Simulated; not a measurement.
# Ba2Pd2Na2H5Ag, r2SCAN: a self-consistent calculation at fixed positions

Program: an electronic-structure code (development build), plane waves with its own PAW datasets. The cell is a crystal's, with a point defect. It was generated, and needn't be a real material.

## Input

Lengths are in Å, energies in eV and positions fractional. Keys for the starting density, mixing and convergence are left out.

```yaml
crystal:
  lattice:
    - [3.08547, 5.321233, 0.056048]
    - [-3.109356, 5.335024, 0.035763]
    - [0.020329, 0.053121, 6.19158]
  atoms:
    - { symbol: Ba, position: [0.678266, 0.644386, 0.24101] }
    - { symbol: Ba, position: [0.324473, 0.328999, 0.750318] }
    - { symbol: Pd, position: [0.343008, 0.344329, 0.253466] }
    - { symbol: Pd, position: [0.670183, 0.662648, 0.74696] }
    - { symbol: Na, position: [0.996276, 0.026119, 0.010256] }
    - { symbol: Na, position: [0.985494, 0.006035, 0.494796] }
    - { symbol: H, position: [0.154829, 0.16965, 0.240688] }
    - { symbol: H, position: [0.839226, 0.305128, 0.758716] }
    - { symbol: H, position: [0.689554, 0.165272, 0.266463] }
    - { symbol: H, position: [0.848708, 0.829043, 0.726963] }
    - { symbol: H, position: [0.151992, 0.673374, 0.256257] }
    - { symbol: Ag, position: [0.324819, 0.841576, 0.735124] }
kpoints:
  mp_grid: { grid: [4, 4, 3], shift: [0.0, 0.0, 0.0] }
magnetization:
  spin_polarized: false
scf:
  occupations: { method: cold, width: 0.1533 }
  lower_state_search: "off"
hamiltonian:
  pseudopotentials: { kind: paw }
  xc: r2scan
basis:
  ecutwfc: 500
```

## Result

- Free energy: -36557.8427 eV per cell, -3046.4869 eV per atom (its zero depends on the PAW datasets)
- Energy extrapolated to zero smearing: -36557.8427 eV per cell
- Valence electrons: 98
- k-points at the start of the run: 26
- Spin: not polarised

Electrons near each atom are the smooth valence density's integral over a sphere (radii in Å: Ba 1.40, Pd 1.40, Na 1.40, H 0.66, Ag 1.40). The spheres may overlap, only waves up to 11 Å⁻¹ are summed, and the values aren't ionic charges.

| Atom | Electrons |
|---|---|
| Ba 1 | 7.35 |
| Ba 2 | 7.39 |
| Pd 3 | 17.35 |
| Pd 4 | 18.78 |
| Na 5 | 8.47 |
| Na 6 | 8.51 |
| H 7 | 0.62 |
| H 8 | 0.62 |
| H 9 | 0.64 |
| H 10 | 0.63 |
| H 11 | 0.64 |
| Ag 12 | 19.73 |

Long-wave Fourier components of the smooth valence density, as its integral over the cell times exp(-iG·r), in electrons:

| h k l | d, Å | Re | Im |
|---|---|---|---|
| 0 0 1 | 6.191 | -2.02 | 15.3 |
| 0 1 0 | 5.366 | 1.10 | 11.2 |
| 1 0 0 | 5.345 | -12.0 | -12.4 |
| 1 1 0 | 5.327 | 4.26 | -13.8 |
| 1 0 1 | 4.075 | -2.57 | -5.39 |
| 1 1 1 | 4.073 | 29.2 | 3.31 |
| 0 1 1 | 4.061 | -29.2 | 6.39 |
| 0 1 -1 | 4.049 | 27.5 | -10.4 |
| 1 0 -1 | 4.017 | 4.24 | 7.08 |
| 1 1 -1 | 4.004 | -30.3 | -4.97 |
| 1 -1 0 | 3.097 | 30.7 | -0.25 |
| 0 0 2 | 3.095 | -34.3 | -3.15 |
| 1 2 0 | 3.087 | 54.4 | -3.85 |
| 2 1 0 | 3.075 | 30.4 | -2.19 |

This state isn't known to be the ground state.
